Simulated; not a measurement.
# Y2Cl2Mo2O8, PBE: a self-consistent calculation at fixed positions

Program: an electronic-structure code (development build), plane waves with its own PAW datasets. The cell is strained, with displaced atoms. It was generated, and needn't be a real material.

## Input

Lengths are in Å, energies in eV and positions fractional. Keys for the starting density, mixing and convergence are left out.

```yaml
crystal:
  lattice:
    - [5.307648, 3.504201, 0.123016]
    - [5.480254, -3.748265, 0.217604]
    - [1.907343, 0.037403, -6.530201]
  atoms:
    - { symbol: "Y", position: [0.229908, 0.220997, 0.887832] }
    - { symbol: "Y", position: [0.784402, 0.782903, 0.09154] }
    - { symbol: Cl, position: [0.018087, 0.010169, 0.230872] }
    - { symbol: Cl, position: [0.993476, 0.972695, 0.768707] }
    - { symbol: Mo, position: [0.370153, 0.357533, 0.270965] }
    - { symbol: Mo, position: [0.631295, 0.630801, 0.729782] }
    - { symbol: O, position: [0.292348, 0.296719, 0.530457] }
    - { symbol: O, position: [0.705454, 0.698199, 0.467613] }
    - { symbol: O, position: [0.463321, 0.46486, 0.787968] }
    - { symbol: O, position: [0.536374, 0.549265, 0.195327] }
    - { symbol: O, position: [0.502714, 0.884559, 0.847038] }
    - { symbol: O, position: [0.106759, 0.486276, 0.148705] }
    - { symbol: O, position: [0.484526, 0.112773, 0.158431] }
    - { symbol: O, position: [0.881407, 0.516048, 0.855079] }
kpoints:
  mp_grid: { grid: [3, 3, 3], shift: [0.0, 0.0, 0.5] }
magnetization:
  spin_polarized: false
scf:
  occupations: { method: fermi_dirac }
  lower_state_search: "off"
hamiltonian:
  pseudopotentials: { kind: paw }
  xc: pbe
basis:
  ecutwfc: 420
```

## Result

- Free energy: -24322.6737 eV per cell, -1737.3338 eV per atom (its zero depends on the PAW datasets)
- Energy extrapolated to zero smearing: -24322.6737 eV per cell
- Valence electrons: 112
- k-points at the start of the run: 14
- Spin: not polarised

Electrons near each atom are the smooth valence density's integral over a sphere (radii in Å: Y 1.40, Cl 1.28, Mo 1.40, O 0.95). The spheres may overlap, only waves up to 11 Å⁻¹ are summed, and the values aren't ionic charges.

| Atom | Electrons |
|---|---|
| Y 1 | 8.71 |
| Y 2 | 8.74 |
| Cl 3 | 6.22 |
| Cl 4 | 6.24 |
| Mo 5 | 13.99 |
| Mo 6 | 14.23 |
| O 7 | 5.75 |
| O 8 | 5.71 |
| O 9 | 5.73 |
| O 10 | 5.60 |
| O 11 | 5.74 |
| O 12 | 5.70 |
| O 13 | 5.78 |
| O 14 | 5.75 |

Long-wave Fourier components of the smooth valence density, as its integral over the cell times exp(-iG·r), in electrons:

| h k l | d, Å | Re | Im |
|---|---|---|---|
| 0 0 1 | 6.586 | 18.0 | 0.79 |
| 0 1 0 | 6.101 | -16.9 | 0.72 |
| 1 0 0 | 5.814 | -17.4 | -0.63 |
| 1 1 0 | 5.220 | -23.2 | -0.41 |
| 0 1 1 | 4.787 | -6.35 | 0.42 |
| 1 0 1 | 4.748 | -4.79 | 0.12 |
| 1 1 1 | 4.705 | 17.6 | 0.70 |
| 0 1 -1 | 4.218 | 12.9 | 1.97 |
| 1 0 -1 | 4.051 | 11.8 | 1.05 |
| 1 1 -1 | 3.668 | -29.0 | -0.55 |
| 1 -1 0 | 3.623 | 44.6 | -2.08 |
| 0 0 2 | 3.293 | -25.4 | -0.06 |
| 1 -1 1 | 3.207 | -6.27 | 0.54 |
| 1 2 0 | 3.202 | 21.3 | 2.80 |

This state isn't known to be the ground state.
